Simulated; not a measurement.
# Pr3Bi, PBE: a self-consistent calculation at fixed positions

Program: an electronic-structure code (development build), plane waves with its own PAW datasets. The cell is a known structure type with other elements put in, then strained and with its atoms displaced. It was generated, and needn't be a real material.

## Input

Lengths are in Å, energies in eV and positions fractional. Keys for the starting density, mixing and convergence are left out.

```yaml
crystal:
  lattice:
    - [4.967943, -0.030536, 0.012299]
    - [-0.030536, 4.98285, -0.010521]
    - [0.012299, -0.010521, 5.204274]
  atoms:
    - { symbol: Pr, position: [0.977266, 0.497771, 0.497901] }
    - { symbol: Pr, position: [0.488853, 0.986421, 0.507191] }
    - { symbol: Pr, position: [0.48761, 0.495481, 0.977164] }
    - { symbol: Bi, position: [0.978279, 0.935002, 0.990636] }
kpoints:
  mp_grid: { grid: [4, 4, 4], shift: [0.5, 0.5, 0.5] }
magnetization:
  spin_polarized: false
scf:
  occupations: { method: fermi_dirac }
  lower_state_search: "off"
hamiltonian:
  pseudopotentials: { kind: paw }
  xc: pbe
basis:
  ecutwfc: 420
```

## Result

- Free energy: -33200.3096 eV per cell, -8300.0774 eV per atom (its zero depends on the PAW datasets)
- Energy extrapolated to zero smearing: -33199.7094 eV per cell
- Valence electrons: 54
- k-points at the start of the run: 32
- Spin: not polarised

Electrons near each atom are the smooth valence density's integral over a sphere (radii in Å: Pr 1.40, Bi 1.40). The spheres may overlap, only waves up to 11 Å⁻¹ are summed, and the values aren't ionic charges.

| Atom | Electrons |
|---|---|
| Pr 1 | 10.49 |
| Pr 2 | 10.49 |
| Pr 3 | 10.49 |
| Bi 4 | 12.92 |

Long-wave Fourier components of the smooth valence density, as its integral over the cell times exp(-iG·r), in electrons:

| h k l | d, Å | Re | Im |
|---|---|---|---|
| 0 0 1 | 5.204 | 2.21 | 2.39 |
| 0 1 0 | 4.982 | 1.34 | 5.07 |
| 1 0 0 | 4.968 | 2.18 | 1.54 |
| 0 1 -1 | 3.606 | 2.05 | 3.14 |
| 1 0 1 | 3.602 | 2.58 | -0.63 |
| 0 1 1 | 3.592 | 1.61 | 2.95 |
| 1 0 -1 | 3.585 | 2.51 | 1.10 |
| 1 -1 0 | 3.540 | 2.22 | -2.93 |
| 1 1 0 | 3.497 | 1.31 | 3.37 |
| 1 -1 1 | 2.936 | 23.6 | -0.15 |
| 1 -1 -1 | 2.918 | 23.2 | -2.19 |
| 1 1 1 | 2.903 | 21.9 | 7.07 |
| 1 1 -1 | 2.902 | 22.4 | 5.14 |
| 0 0 2 | 2.602 | 19.7 | 1.71 |

This state isn't known to be the ground state.
